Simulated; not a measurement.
# Nd2O2Cl2, r2SCAN: a self-consistent calculation at fixed positions

Program: an electronic-structure code (development build), plane waves with its own PAW datasets. The cell is a known structure type with other elements put in, at an estimated volume. It was generated, and needn't be a real material.

## Input

Lengths are in Å, energies in eV and positions fractional. Keys for the starting density, mixing and convergence are left out.

```yaml
crystal:
  lattice:
    - [4.094656, 0.0, 0.0]
    - [0.0, 4.094656, 0.0]
    - [0.0, 0.0, 6.84232]
  atoms:
    - { symbol: Nd, position: [0.0, 0.5, 0.178], spin: 3.0 }
    - { symbol: Nd, position: [0.5, 0.0, 0.822], spin: 3.0 }
    - { symbol: O, position: [0.0, 0.0, 0.0] }
    - { symbol: O, position: [0.5, 0.5, 0.0] }
    - { symbol: Cl, position: [0.0, 0.5, 0.635] }
    - { symbol: Cl, position: [0.5, 0.0, 0.365] }
kpoints:
  mp_grid: { grid: [5, 5, 3], shift: [0.5, 0.5, 0.0] }
magnetization:
  spin_polarized: true
scf:
  occupations: { method: fermi_dirac, width: 0.0865 }
hamiltonian:
  pseudopotentials: { kind: paw }
  xc: r2scan
basis:
  ecutwfc: 500
```

## Result

- Free energy: -18009.8653 eV per cell, -3001.6442 eV per atom (its zero depends on the PAW datasets)
- Energy extrapolated to zero smearing: -18009.8653 eV per cell
- Valence electrons: 54
- k-points at the start of the run: 38 (the crystal's symmetry wasn't imposed)
- Spin: collinear
- Total spin moment of the cell: about 6.0 μB

Electrons near each atom are the smooth valence density's integral over a sphere (radii in Å: Nd 1.40, O 0.95, Cl 1.28). The spheres may overlap, only waves up to 11 Å⁻¹ are summed, and the values aren't ionic charges. The spin moments are the program's own, from other spheres that don't overlap.

| Atom | Electrons | Spin moment, μB |
|---|---|---|
| Nd 1 | 11.42 | 2.92 |
| Nd 2 | 11.42 | 2.92 |
| O 3 | 5.72 | -0.04 |
| O 4 | 5.72 | -0.04 |
| Cl 5 | 6.26 | -0.01 |
| Cl 6 | 6.26 | -0.01 |

Long-wave Fourier components of the smooth valence density, as its integral over the cell times exp(-iG·r), in electrons:

| h k l | d, Å | Re | Im |
|---|---|---|---|
| 0 0 1 | 6.842 | 13.6 | 0.00 |
| 0 1 1 | 3.514 | 0.00 | 7.49 |
| 0 1 -1 | 3.514 | 0.00 | -7.49 |
| 1 0 1 | 3.514 | 0.00 | -7.49 |
| 1 0 -1 | 3.514 | 0.00 | 7.49 |
| 0 0 2 | 3.421 | -0.41 | 0.00 |
| 1 1 0 | 2.895 | -10.3 | 0.00 |
| 1 -1 0 | 2.895 | -10.3 | 0.00 |
| 1 1 1 | 2.667 | 7.44 | 0.00 |
| 1 1 -1 | 2.667 | 7.45 | 0.01 |
| 1 -1 1 | 2.667 | 7.45 | 0.01 |
| 1 -1 -1 | 2.667 | 7.44 | 0.00 |
| 0 1 2 | 2.625 | 0.00 | 14.2 |
| 0 1 -2 | 2.625 | 0.00 | -14.2 |

This state isn't known to be the ground state. An open f shell has many self-consistent states, and a run often ends in a higher one.
